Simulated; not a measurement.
# BaMnO3, PBE0: a self-consistent calculation at fixed positions

Program: an electronic-structure code (development build), plane waves with its own PAW datasets. The cell is a known structure type with other elements put in, at an estimated volume. It was generated, and needn't be a real material.

## Input

Lengths are in Å, energies in eV and positions fractional. Keys for the starting density, mixing and convergence are left out.

```yaml
crystal:
  lattice:
    - [3.93845409, 0.0, 0.0]
    - [0.0, 3.93845409, 0.0]
    - [0.0, 0.0, 3.93845409]
  atoms:
    - { symbol: Ba, position: [0.5, 0.5, 0.5], spin: 0.0 }
    - { symbol: Mn, position: [0.0, 0.0, 0.0], spin: 4.5 }
    - { symbol: O, position: [0.5, 0.0, 0.0], spin: 0.0 }
    - { symbol: O, position: [0.0, 0.5, 0.0], spin: 0.0 }
    - { symbol: O, position: [0.0, 0.0, 0.5], spin: 0.0 }
kpoints:
  mp_grid: { grid: [5, 5, 5], shift: [0, 0, 0] }
magnetization:
  spin_polarized: true
scf:
  occupations: { method: gaussian, width: 0.042 }
hamiltonian:
  pseudopotentials: { kind: paw }
  xc: pbe0
basis:
  ecutwfc: 420
```

## Result

- Free energy: -11556.3413 eV per cell, -2311.2683 eV per atom (its zero depends on the PAW datasets)
- Energy extrapolated to zero smearing: -11556.3413 eV per cell
- Valence electrons: 43
- k-points at the start of the run: 10
- Spin: collinear
- Total spin moment of the cell: about 3.0 μB

Electrons near each atom are the smooth valence density's integral over a sphere (radii in Å: Ba 1.40, Mn 1.40, O 0.95). The spheres may overlap, only waves up to 11 Å⁻¹ are summed, and the values aren't ionic charges. The spin moments are the program's own, from other spheres that don't overlap.

| Atom | Electrons | Spin moment, μB |
|---|---|---|
| Ba 1 | 7.45 | 0.01 |
| Mn 2 | 15.06 | 2.64 |
| O 3 | 5.71 | 0.02 |
| O 4 | 5.71 | 0.02 |
| O 5 | 5.71 | 0.02 |

Long-wave Fourier components of the smooth valence density, as its integral over the cell times exp(-iG·r), in electrons:

| h k l | d, Å | Re | Im |
|---|---|---|---|
| 0 0 1 | 3.938 | 11.5 | 0.00 |
| 0 1 0 | 3.938 | 11.5 | 0.00 |
| 1 0 0 | 3.938 | 11.5 | 0.00 |
| 0 1 1 | 2.785 | 8.27 | 0.00 |
| 0 1 -1 | 2.785 | 8.27 | 0.00 |
| 1 0 1 | 2.785 | 8.27 | 0.00 |
| 1 0 -1 | 2.785 | 8.27 | 0.00 |
| 1 1 0 | 2.785 | 8.27 | 0.00 |
| 1 -1 0 | 2.785 | 8.27 | 0.00 |
| 1 1 1 | 2.274 | -4.06 | 0.00 |
| 1 1 -1 | 2.274 | -4.06 | 0.00 |
| 1 -1 1 | 2.274 | -4.06 | 0.00 |
| 1 -1 -1 | 2.274 | -4.06 | 0.00 |
| 0 0 2 | 1.969 | 17.0 | 0.00 |

This state isn't known to be the ground state.
